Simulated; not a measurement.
# NNi2Mg, a composed functional: a self-consistent calculation at fixed positions

Program: an electronic-structure code (development build), plane waves with its own PAW datasets. The cell is a known structure type with other elements put in, then strained and with its atoms displaced. It was generated, and needn't be a real material.

## Input

Lengths are in Å, energies in eV and positions fractional. Keys for the starting density, mixing and convergence are left out.

```yaml
crystal:
  lattice:
    - [0.037711, 2.645507, 2.697849]
    - [2.684271, 0.046554, 2.689006]
    - [2.68709, 2.639482, 0.043735]
  atoms:
    - { symbol: "N", position: [0.501901, 0.49869, 0.505008] }
    - { symbol: Ni, position: [0.249015, 0.217686, 0.277237], spin: 1.4 }
    - { symbol: Ni, position: [0.751499, 0.720796, 0.769063], spin: -1.4 }
    - { symbol: Mg, position: [0.978366, 0.009469, 0.002616] }
  symmetry: { detect: false, time_reversal: true }
kpoints:
  mp_grid: { grid: [4, 4, 4], shift: [0, 0, 0] }
magnetization:
  spin_polarized: true
scf:
  occupations: { method: fermi_dirac, width: 0.0613 }
hamiltonian:
  pseudopotentials: { kind: paw }
  xc: { preset: r2scan0, exx: 0.064 }
basis:
  ecutwfc: 500
```

## Result

The hybrid ran on the mesh above. Its free energy and density were then corrected to a 6×6×6 mesh, by adding the change that an r2SCAN run showed between the two meshes.

- Free energy: -13995.7137 eV per cell, -3498.9284 eV per atom (its zero depends on the PAW datasets)
- Valence electrons: 51
- k-points at the start of the run: 36
- Spin: collinear
- Total spin moment of the cell: about -1.5 μB

Electrons near each atom are the smooth valence density's integral over a sphere (radii in Å: N 1.02, Ni 1.38, Mg 1.40). The spheres may overlap, only waves up to 11 Å⁻¹ are summed, and the values aren't ionic charges. The spin moments are the program's own, from other spheres that don't overlap.

| Atom | Electrons | Spin moment, μB |
|---|---|---|
| N 1 | 4.66 | -0.43 |
| Ni 2 | 18.12 | -0.70 |
| Ni 3 | 18.11 | -0.69 |
| Mg 4 | 10.11 | 0.03 |

Long-wave Fourier components of the smooth valence density, as its integral over the cell times exp(-iG·r), in electrons:

| h k l | d, Å | Re | Im |
|---|---|---|---|
| 1 1 1 | 3.112 | 4.06 | 0.56 |
| 1 0 0 | 3.054 | 3.96 | 1.02 |
| 0 0 1 | 3.044 | 3.11 | 0.11 |
| 0 1 0 | 3.039 | 4.07 | -0.43 |
| 1 1 0 | 2.671 | -15.6 | -4.42 |
| 0 1 1 | 2.666 | -16.0 | -1.82 |
| 1 0 1 | 2.619 | -15.6 | 4.43 |
| 1 2 1 | 1.899 | 26.9 | 4.76 |
| 2 1 1 | 1.889 | 27.3 | 1.90 |
| 1 1 2 | 1.883 | 27.2 | -1.86 |
| 1 0 -1 | 1.875 | 26.9 | 3.73 |
| 1 -1 0 | 1.854 | 26.4 | -2.83 |
| 0 1 -1 | 1.852 | 25.7 | 6.41 |
| 2 2 1 | 1.624 | 3.77 | 0.73 |

This state isn't known to be the ground state.
